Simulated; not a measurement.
# Li4Rh2, LDA: a self-consistent calculation at fixed positions

Program: an electronic-structure code (development build), plane waves with its own PAW datasets. The cell is a known structure type with other elements put in, at an estimated volume. It was generated, and needn't be a real material.

## Input

Lengths are in Å, energies in eV and positions fractional. Keys for the starting density, mixing and convergence are left out.

```yaml
crystal:
  lattice:
    - [2.41117749, 4.82235497, 2.41117749]
    - [2.41117749, 0.0, 2.41117749]
    - [-2.41117749, 0.0, 2.41117749]
  atoms:
    - { symbol: Li, position: [0.25, 0.25, 0.0], spin: 0.0 }
    - { symbol: Li, position: [0.75, 0.25, 0.5], spin: 0.0 }
    - { symbol: Li, position: [0.25, 0.75, 0.5], spin: 0.0 }
    - { symbol: Li, position: [0.75, 0.75, 0.0], spin: 0.0 }
    - { symbol: Rh, position: [0.0, 0.5, 0.5], spin: 1.0 }
    - { symbol: Rh, position: [0.5, 0.5, 0.0], spin: 1.0 }
kpoints:
  mp_grid: { grid: [4, 6, 5], shift: [0.5, 0.5, 0.5] }
magnetization:
  spin_polarized: true
scf:
  occupations: { method: fermi_dirac }
hamiltonian:
  pseudopotentials: { kind: paw }
  xc: lda
basis:
  ecutwfc: 420
```

## Result

- Free energy: -13357.1791 eV per cell, -2226.1965 eV per atom (its zero depends on the PAW datasets)
- Energy extrapolated to zero smearing: -13357.1478 eV per cell
- Valence electrons: 46
- k-points at the start of the run: 36
- Spin: collinear, with every site's spin moment under 0.01 μB

Electrons near each atom are the smooth valence density's integral over a sphere (radii in Å: Li 1.40, Rh 1.40). The spheres may overlap, only waves up to 11 Å⁻¹ are summed, and the values aren't ionic charges.

| Atom | Electrons |
|---|---|
| Li 1 | 5.16 |
| Li 2 | 5.16 |
| Li 3 | 5.16 |
| Li 4 | 5.16 |
| Rh 5 | 16.67 |
| Rh 6 | 16.67 |

Long-wave Fourier components of the smooth valence density, as its integral over the cell times exp(-iG·r), in electrons:

| h k l | d, Å | Re | Im |
|---|---|---|---|
| 1 0 -1 | 2.784 | -20.2 | 0.00 |
| 2 1 0 | 2.784 | -20.2 | 0.00 |
| 0 1 0 | 2.784 | -20.2 | 0.00 |
| 1 0 1 | 2.784 | -20.2 | 0.00 |
| 1 1 -1 | 2.411 | 10.8 | 0.00 |
| 1 1 1 | 2.411 | 10.8 | 0.00 |
| 2 0 0 | 2.411 | 10.8 | 0.00 |
| 2 2 0 | 1.705 | 15.5 | 0.00 |
| 0 0 2 | 1.705 | 15.5 | 0.00 |
| 3 1 -1 | 1.705 | 15.5 | 0.00 |
| 1 -1 -1 | 1.705 | 15.5 | 0.00 |
| 3 1 1 | 1.705 | 15.5 | 0.00 |
| 1 -1 1 | 1.705 | 15.5 | 0.00 |
| 0 1 2 | 1.454 | -6.94 | 0.00 |

This state isn't known to be the ground state.
